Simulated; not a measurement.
# Na4Ag2As2, r2SCAN: a self-consistent calculation at fixed positions

Program: an electronic-structure code (development build), plane waves with its own PAW datasets. The cell is strained, with displaced atoms. It was generated, and needn't be a real material.

## Input

Lengths are in Å, energies in eV and positions fractional. Keys for the starting density, mixing and convergence are left out.

```yaml
crystal:
  lattice:
    - [4.450858, 3.723449, 0.004126]
    - [4.453891, -3.727071, -0.001175]
    - [-0.001876, -0.004026, -5.671751]
  atoms:
    - { symbol: Na, position: [0.700583, 0.960053, 0.691597] }
    - { symbol: Na, position: [0.30141, 0.008371, 0.224644] }
    - { symbol: Na, position: [0.957118, 0.669707, 0.297088] }
    - { symbol: Na, position: [0.02274, 0.327265, 0.749076] }
    - { symbol: Ag, position: [0.512424, 0.53152, 0.016525] }
    - { symbol: Ag, position: [0.44369, 0.533646, 0.478603] }
    - { symbol: As, position: [0.259092, 0.804776, 0.804] }
    - { symbol: As, position: [0.78782, 0.230167, 0.230957] }
kpoints:
  mp_grid: { grid: [3, 3, 3], shift: [0.5, 0.5, 0.5] }
magnetization:
  spin_polarized: false
scf:
  occupations: { method: fermi_dirac }
  lower_state_search: "off"
hamiltonian:
  pseudopotentials: { kind: paw }
  xc: r2scan
basis:
  ecutwfc: 500
```

## Result

- Free energy: -30894.3518 eV per cell, -3861.7940 eV per atom (its zero depends on the PAW datasets)
- Energy extrapolated to zero smearing: -30894.3517 eV per cell
- Valence electrons: 104
- k-points at the start of the run: 14
- Spin: not polarised

Electrons near each atom are the smooth valence density's integral over a sphere (radii in Å: Na 1.40, Ag 1.40, As 1.40). The spheres may overlap, only waves up to 11 Å⁻¹ are summed, and the values aren't ionic charges.

| Atom | Electrons |
|---|---|
| Na 1 | 8.23 |
| Na 2 | 8.30 |
| Na 3 | 8.26 |
| Na 4 | 8.22 |
| Ag 5 | 18.31 |
| Ag 6 | 18.11 |
| As 7 | 14.24 |
| As 8 | 14.06 |

Long-wave Fourier components of the smooth valence density, as the integral over the cell of the density times exp(-iG·r), in electrons:

| h k l | d, Å | Re | Im |
|---|---|---|---|
| 0 1 0 | 5.716 | -18.6 | 7.62 |
| 1 0 0 | 5.712 | -19.5 | -3.84 |
| 0 0 1 | 5.672 | 2.16 | -4.77 |
| 1 1 0 | 4.452 | 37.7 | -9.66 |
| 1 0 -1 | 4.028 | -14.2 | -1.15 |
| 0 1 1 | 4.028 | -9.95 | 4.83 |
| 0 1 -1 | 4.025 | 12.2 | -5.59 |
| 1 0 1 | 4.022 | 9.22 | 0.27 |
| 1 -1 0 | 3.725 | -1.85 | 10.4 |
| 1 1 -1 | 3.503 | 5.51 | -6.99 |
| 1 1 1 | 3.501 | 7.89 | -16.8 |
| 1 -1 -1 | 3.116 | 15.6 | -5.57 |
| 1 -1 1 | 3.112 | -19.9 | -9.36 |
| 0 2 0 | 2.858 | 10.5 | -3.63 |

This state isn't known to be the ground state.
